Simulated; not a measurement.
# Cl6Ru2, PBE with spin-orbit coupling: a self-consistent calculation at fixed positions

Program: an electronic-structure code (development build), plane waves with its own PAW datasets. The cell is a known structure type with other elements put in, at an estimated volume. It was generated, and needn't be a real material.

## Input

Lengths are in Å, energies in eV and positions fractional. Keys for the starting density, mixing and convergence are left out.

```yaml
crystal:
  lattice:
    - [3.097593, 5.365183, 0.0]
    - [-3.097593, 5.365183, 0.0]
    - [0.0, 0.0, 5.590629]
  atoms:
    - { symbol: Cl, position: [0.31, 0.69, 0.25] }
    - { symbol: Cl, position: [0.31, 0.0, 0.75] }
    - { symbol: Cl, position: [0.0, 0.31, 0.25] }
    - { symbol: Cl, position: [0.69, 0.31, 0.75] }
    - { symbol: Cl, position: [0.69, 0.0, 0.25] }
    - { symbol: Cl, position: [0.0, 0.69, 0.75] }
    - { symbol: Ru, position: [0.0, 0.0, 0.0] }
    - { symbol: Ru, position: [0.0, 0.0, 0.5] }
kpoints:
  mp_grid: { grid: [4, 4, 3], shift: [0.0, 0.0, 0.5] }
magnetization:
  noncollinear: true
  spin_orbit: true
scf:
  occupations: { method: cold, width: 0.1179 }
hamiltonian:
  pseudopotentials: { kind: paw_fr }
  xc: pbe
basis:
  ecutwfc: 420
```

## Result

- Free energy: -18241.9880 eV per cell, -2280.2485 eV per atom (its zero depends on the PAW datasets)
- Energy extrapolated to zero smearing: -18241.9900 eV per cell
- Valence electrons: 74
- k-points at the start of the run: 8
- Spin: spinor wavefunctions, with every site's spin moment under 0.01 μB

Electrons near each atom are the smooth valence density's integral over a sphere (radii in Å: Cl 1.28, Ru 1.40). The spheres may overlap, only waves up to 11 Å⁻¹ are summed, and the values aren't ionic charges.

| Atom | Electrons |
|---|---|
| Cl 1 | 6.24 |
| Cl 2 | 6.24 |
| Cl 3 | 6.24 |
| Cl 4 | 6.24 |
| Cl 5 | 6.24 |
| Cl 6 | 6.24 |
| Ru 7 | 15.24 |
| Ru 8 | 15.24 |

Long-wave Fourier components of the smooth valence density, as the integral over the cell of the density times exp(-iG·r), in electrons:

| h k l | d, Å | Re | Im |
|---|---|---|---|
| 1 1 0 | 5.365 | 29.6 | 0.00 |
| 0 1 0 | 5.365 | 29.6 | 0.00 |
| 1 0 0 | 5.365 | 29.6 | 0.00 |
| 1 2 0 | 3.098 | 9.17 | 0.00 |
| 2 1 0 | 3.098 | 9.17 | 0.00 |
| 1 -1 0 | 3.098 | 9.17 | 0.00 |
| 0 0 2 | 2.795 | -0.91 | 0.00 |
| 1 2 1 | 2.709 | 14.9 | 0.00 |
| 1 2 -1 | 2.709 | -14.9 | 0.00 |
| 2 1 1 | 2.709 | -14.9 | 0.00 |
| 2 1 -1 | 2.709 | 14.9 | 0.00 |
| 1 -1 1 | 2.709 | 14.9 | 0.00 |
| 1 -1 -1 | 2.709 | -14.9 | 0.00 |
| 2 2 0 | 2.683 | 14.1 | 0.00 |

This state isn't known to be the ground state.
